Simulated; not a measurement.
# PrO3Ba, LDA +U: a self-consistent calculation at fixed positions

Program: an electronic-structure code (development build), plane waves with its own PAW datasets. The cell is a known structure type with other elements put in, at an estimated volume. It was generated, and needn't be a real material.

## Input

Lengths are in Å, energies in eV and positions fractional. Keys for the starting density, mixing and convergence are left out.

```yaml
crystal:
  lattice:
    - [4.52779495, 0.0, 0.0]
    - [0.0, 4.52779495, 0.0]
    - [0.0, 0.0, 4.52779495]
  atoms:
    - { symbol: Pr, position: [0.0, 0.0, 0.0], spin: 1.0 }
    - { symbol: O, position: [0.5, 0.0, 0.0] }
    - { symbol: O, position: [0.0, 0.5, 0.0] }
    - { symbol: O, position: [0.0, 0.0, 0.5] }
    - { symbol: Ba, position: [0.5, 0.5, 0.5] }
kpoints:
  mp_grid: { grid: [4, 4, 4], shift: [0.5, 0.5, 0.5] }
magnetization:
  spin_polarized: true
scf:
  occupations: { method: fermi_dirac, width: 0.0222 }
hamiltonian:
  pseudopotentials: { kind: paw }
  xc: lda
  hubbard:
    projectors: all-electron-ortho-atomic
    sites: [{ species: Pr, l: f, u_eff: 2.8 }]
basis:
  ecutwfc: 420
```

## Result

- Free energy: -14203.6258 eV per cell, -2840.7252 eV per atom (its zero depends on the PAW datasets)
- Energy extrapolated to zero smearing: -14203.6258 eV per cell
- Valence electrons: 41
- k-points at the start of the run: 4
- Spin: collinear
- Total spin moment of the cell: about 1.0 μB

Electrons near each atom are the smooth valence density's integral over a sphere (radii in Å: Pr 1.40, O 0.95, Ba 1.40). The spheres may overlap, only waves up to 11 Å⁻¹ are summed, and the values aren't ionic charges. The spin moments are the program's own, from other spheres that don't overlap.

| Atom | Electrons | Spin moment, μB |
|---|---|---|
| Pr 1 | 10.60 | 1.08 |
| O 2 | 5.58 | -0.06 |
| O 3 | 5.58 | -0.06 |
| O 4 | 5.58 | -0.06 |
| Ba 5 | 7.27 | 0.00 |

Eigenvalues of the Hubbard occupation matrices (spin up; spin down):

- Pr 1 4f: 0.04 0.04 0.04 0.15 0.15 0.15 1.00; 0.00 0.03 0.03 0.03 0.10 0.10 0.10

Long-wave Fourier components of the smooth valence density, as its integral over the cell times exp(-iG·r), in electrons:

| h k l | d, Å | Re | Im |
|---|---|---|---|
| 0 0 1 | 4.528 | 8.11 | 0.00 |
| 0 1 0 | 4.528 | 8.11 | 0.00 |
| 1 0 0 | 4.528 | 8.11 | 0.00 |
| 0 1 1 | 3.202 | 5.13 | 0.00 |
| 0 1 -1 | 3.202 | 5.13 | 0.00 |
| 1 0 1 | 3.202 | 5.13 | 0.00 |
| 1 0 -1 | 3.202 | 5.13 | 0.00 |
| 1 1 0 | 3.202 | 5.13 | 0.00 |
| 1 -1 0 | 3.202 | 5.13 | 0.00 |
| 1 1 1 | 2.614 | -10.3 | 0.00 |
| 1 1 -1 | 2.614 | -10.3 | 0.00 |
| 1 -1 1 | 2.614 | -10.3 | 0.00 |
| 1 -1 -1 | 2.614 | -10.3 | 0.00 |
| 0 0 2 | 2.264 | 15.5 | 0.00 |

This state isn't known to be the ground state. An open f shell has many self-consistent states, and a run often ends in a higher one.
